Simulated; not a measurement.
# Cl8Ag2Au2, a composed functional: a self-consistent calculation at fixed positions

Program: an electronic-structure code (development build), plane waves with its own PAW datasets. The cell is strained, with displaced atoms. It was generated, and needn't be a real material.

## Input

Lengths are in Å, energies in eV and positions fractional. Keys for the starting density, mixing and convergence are left out.

```yaml
crystal:
  lattice:
    - [0.120271, 4.219648, 0.046566]
    - [3.063827, -1.957153, 5.575443]
    - [10.002802, 2.344946, -5.368107]
  atoms:
    - { symbol: Cl, position: [0.292377, 0.134166, 0.145435] }
    - { symbol: Cl, position: [0.829342, 0.400031, 0.354965] }
    - { symbol: Cl, position: [0.694521, 0.869131, 0.877181] }
    - { symbol: Cl, position: [0.234757, 0.664422, 0.649662] }
    - { symbol: Cl, position: [0.193177, 0.274624, 0.900585] }
    - { symbol: Cl, position: [0.308314, 0.191901, 0.577067] }
    - { symbol: Cl, position: [0.784297, 0.656786, 0.075571] }
    - { symbol: Cl, position: [0.756246, 0.850269, 0.419764] }
    - { symbol: Ag, position: [0.79313, 0.261266, 0.754083] }
    - { symbol: Ag, position: [0.293542, 0.769472, 0.248182] }
    - { symbol: Au, position: [0.022494, 0.991209, 0.982706] }
    - { symbol: Au, position: [0.496421, 0.479247, 0.503398] }
kpoints:
  mp_grid: { grid: [5, 3, 2], shift: [0.5, 0.5, 0.5] }
magnetization:
  spin_polarized: false
scf:
  occupations: { method: fermi_dirac }
  lower_state_search: "off"
hamiltonian:
  pseudopotentials: { kind: paw }
  xc: { exchange: r2scan, correlation: pbe }
basis:
  ecutwfc: 500
```

## Result

- Free energy: -50202.3662 eV per cell, -4183.5305 eV per atom (its zero depends on the PAW datasets)
- Energy extrapolated to zero smearing: -50202.3658 eV per cell
- Valence electrons: 132
- k-points at the start of the run: 15
- Spin: not polarised

Electrons near each atom are the smooth valence density's integral over a sphere (radii in Å: Cl 1.28, Ag 1.40, Au 1.40). The spheres may overlap, only waves up to 11 Å⁻¹ are summed, and the values aren't ionic charges.

| Atom | Electrons |
|---|---|
| Cl 1 | 6.21 |
| Cl 2 | 6.42 |
| Cl 3 | 6.57 |
| Cl 4 | 6.25 |
| Cl 5 | 6.59 |
| Cl 6 | 6.58 |
| Cl 7 | 6.22 |
| Cl 8 | 6.16 |
| Ag 9 | 17.83 |
| Ag 10 | 17.78 |
| Au 11 | 18.47 |
| Au 12 | 18.38 |

Long-wave Fourier components of the smooth valence density, as its integral over the cell times exp(-iG·r), in electrons:

| h k l | d, Å | Re | Im |
|---|---|---|---|
| 0 0 1 | 11.303 | 0.98 | 2.50 |
| 0 1 0 | 6.406 | 2.60 | -1.38 |
| 0 0 2 | 5.651 | 5.73 | 4.36 |
| 0 1 1 | 5.598 | 63.6 | 1.96 |
| 0 1 -1 | 5.548 | 3.07 | 3.19 |
| 0 1 2 | 4.260 | 2.08 | 4.76 |
| 0 1 -2 | 4.216 | -0.62 | -5.11 |
| 1 0 1 | 4.025 | 8.98 | 6.76 |
| 1 0 0 | 3.967 | 0.88 | -2.33 |
| 1 -1 1 | 3.912 | -2.73 | 0.78 |
| 1 -1 0 | 3.867 | 9.13 | -0.39 |
| 0 0 3 | 3.768 | -2.55 | 6.17 |
| 1 0 2 | 3.638 | -17.0 | 7.69 |
| 1 -1 2 | 3.547 | 49.2 | -6.40 |

This state isn't known to be the ground state.
